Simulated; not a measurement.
# F6Rb2Tl, PBE: a self-consistent calculation at fixed positions

Program: an electronic-structure code (development build), plane waves with its own PAW datasets. The cell is a known structure type with other elements put in, then strained and with its atoms displaced. It was generated, and needn't be a real material.

## Input

Lengths are in Å, energies in eV and positions fractional. Keys for the starting density, mixing and convergence are left out.

```yaml
crystal:
  lattice:
    - [-0.134286, 4.260348, 4.291998]
    - [4.378992, -0.055116, 4.212827]
    - [4.331989, 4.134175, -0.008113]
  atoms:
    - { symbol: F, position: [0.810538, 0.191486, 0.185651] }
    - { symbol: F, position: [0.202343, 0.799707, 0.196948] }
    - { symbol: F, position: [0.189901, 0.80321, 0.811362] }
    - { symbol: F, position: [0.81107, 0.19339, 0.800163] }
    - { symbol: F, position: [0.181707, 0.201501, 0.808891] }
    - { symbol: F, position: [0.807176, 0.811922, 0.183833] }
    - { symbol: Rb, position: [0.244729, 0.250209, 0.246238] }
    - { symbol: Rb, position: [0.748927, 0.753868, 0.749789] }
    - { symbol: Tl, position: [0.001955, 0.008356, 0.993801] }
kpoints:
  mp_grid: { grid: [4, 4, 4], shift: [0.0, 0.5, 0.0] }
magnetization:
  spin_polarized: false
scf:
  occupations: { method: fermi_dirac }
  lower_state_search: "off"
hamiltonian:
  pseudopotentials: { kind: paw }
  xc: pbe
basis:
  ecutwfc: 420
```

## Result

- Free energy: -22808.6827 eV per cell, -2534.2981 eV per atom (its zero depends on the PAW datasets)
- Energy extrapolated to zero smearing: -22808.6038 eV per cell
- Valence electrons: 73
- k-points at the start of the run: 32
- Spin: not polarised

Electrons near each atom are the smooth valence density's integral over a sphere (radii in Å: F 0.96, Rb 1.40, Tl 1.40). The spheres may overlap, only waves up to 11 Å⁻¹ are summed, and the values aren't ionic charges.

| Atom | Electrons |
|---|---|
| F 1 | 7.04 |
| F 2 | 6.96 |
| F 3 | 6.97 |
| F 4 | 7.07 |
| F 5 | 7.10 |
| F 6 | 6.99 |
| Rb 7 | 7.45 |
| Rb 8 | 7.45 |
| Tl 9 | 17.35 |

Long-wave Fourier components of the smooth valence density, as its integral over the cell times exp(-iG·r), in electrons:

| h k l | d, Å | Re | Im |
|---|---|---|---|
| 1 0 0 | 5.093 | 24.1 | -0.14 |
| 0 1 0 | 4.970 | 22.9 | -0.47 |
| 0 0 1 | 4.898 | 23.8 | 0.55 |
| 1 1 1 | 4.890 | 22.4 | -0.11 |
| 0 1 1 | 4.419 | 13.2 | -0.20 |
| 1 1 0 | 4.255 | 13.3 | -0.65 |
| 1 0 1 | 4.222 | 12.5 | 1.00 |
| 1 -1 0 | 3.118 | 9.76 | 2.14 |
| 1 0 -1 | 3.096 | 10.9 | -0.89 |
| 1 2 1 | 3.036 | 9.54 | -0.48 |
| 2 1 1 | 3.022 | 9.61 | 0.38 |
| 1 1 2 | 2.991 | 9.28 | 0.52 |
| 0 1 -1 | 2.973 | 9.24 | -0.31 |
| 1 -1 -1 | 2.695 | 4.73 | 0.24 |

This state isn't known to be the ground state.
